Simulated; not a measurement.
# La3Sb, PBE: a self-consistent calculation at fixed positions

Program: an electronic-structure code (development build), plane waves with its own PAW datasets. The cell is a known structure type with other elements put in, then strained and with its atoms displaced. It was generated, and needn't be a real material.

## Input

Lengths are in Å, energies in eV and positions fractional. Keys for the starting density, mixing and convergence are left out.

```yaml
crystal:
  lattice:
    - [4.872038, -0.075945, -0.016144]
    - [-0.075945, 4.968897, -0.046573]
    - [-0.016144, -0.046573, 5.159466]
  atoms:
    - { symbol: La, position: [0.004028, 0.51869, 0.543841] }
    - { symbol: La, position: [0.47674, 0.029321, 0.542293] }
    - { symbol: La, position: [0.512747, 0.477215, 0.033207] }
    - { symbol: Sb, position: [0.018301, 0.010441, 0.995462] }
kpoints:
  mp_grid: { grid: [4, 4, 4], shift: [0.0, 0.0, 0.0] }
magnetization:
  spin_polarized: false
scf:
  occupations: { method: fermi_dirac, width: 0.0968 }
  lower_state_search: "off"
hamiltonian:
  pseudopotentials: { kind: paw }
  xc: pbe
basis:
  ecutwfc: 420
```

## Result

- Free energy: -25237.0597 eV per cell, -6309.2649 eV per atom (its zero depends on the PAW datasets)
- Energy extrapolated to zero smearing: -25236.9848 eV per cell
- Valence electrons: 48
- k-points at the start of the run: 36
- Spin: not polarised

Electrons near each atom are the smooth valence density's integral over a sphere (radii in Å: La 1.40, Sb 1.40). The spheres may overlap, only waves up to 11 Å⁻¹ are summed, and the values aren't ionic charges.

| Atom | Electrons |
|---|---|
| La 1 | 8.35 |
| La 2 | 8.36 |
| La 3 | 8.34 |
| Sb 4 | 13.17 |

Long-wave Fourier components of the smooth valence density, as its integral over the cell times exp(-iG·r), in electrons:

| h k l | d, Å | Re | Im |
|---|---|---|---|
| 0 0 1 | 5.159 | 5.10 | 2.88 |
| 0 1 0 | 4.966 | 4.71 | -2.34 |
| 1 0 0 | 4.870 | 4.76 | -2.07 |
| 0 1 -1 | 3.611 | 5.29 | -2.38 |
| 1 0 -1 | 3.554 | 4.72 | -1.29 |
| 0 1 1 | 3.545 | 5.18 | 0.19 |
| 1 -1 0 | 3.532 | 5.21 | -3.78 |
| 1 0 1 | 3.529 | 5.44 | 1.47 |
| 1 1 0 | 3.425 | 4.95 | -0.58 |
| 1 -1 1 | 2.926 | 19.7 | -2.23 |
| 1 -1 -1 | 2.904 | 18.9 | 2.73 |
| 1 1 -1 | 2.877 | 19.1 | 0.54 |
| 1 1 1 | 2.830 | 18.5 | -4.30 |
| 0 0 2 | 2.579 | 15.4 | -3.80 |

This state isn't known to be the ground state.
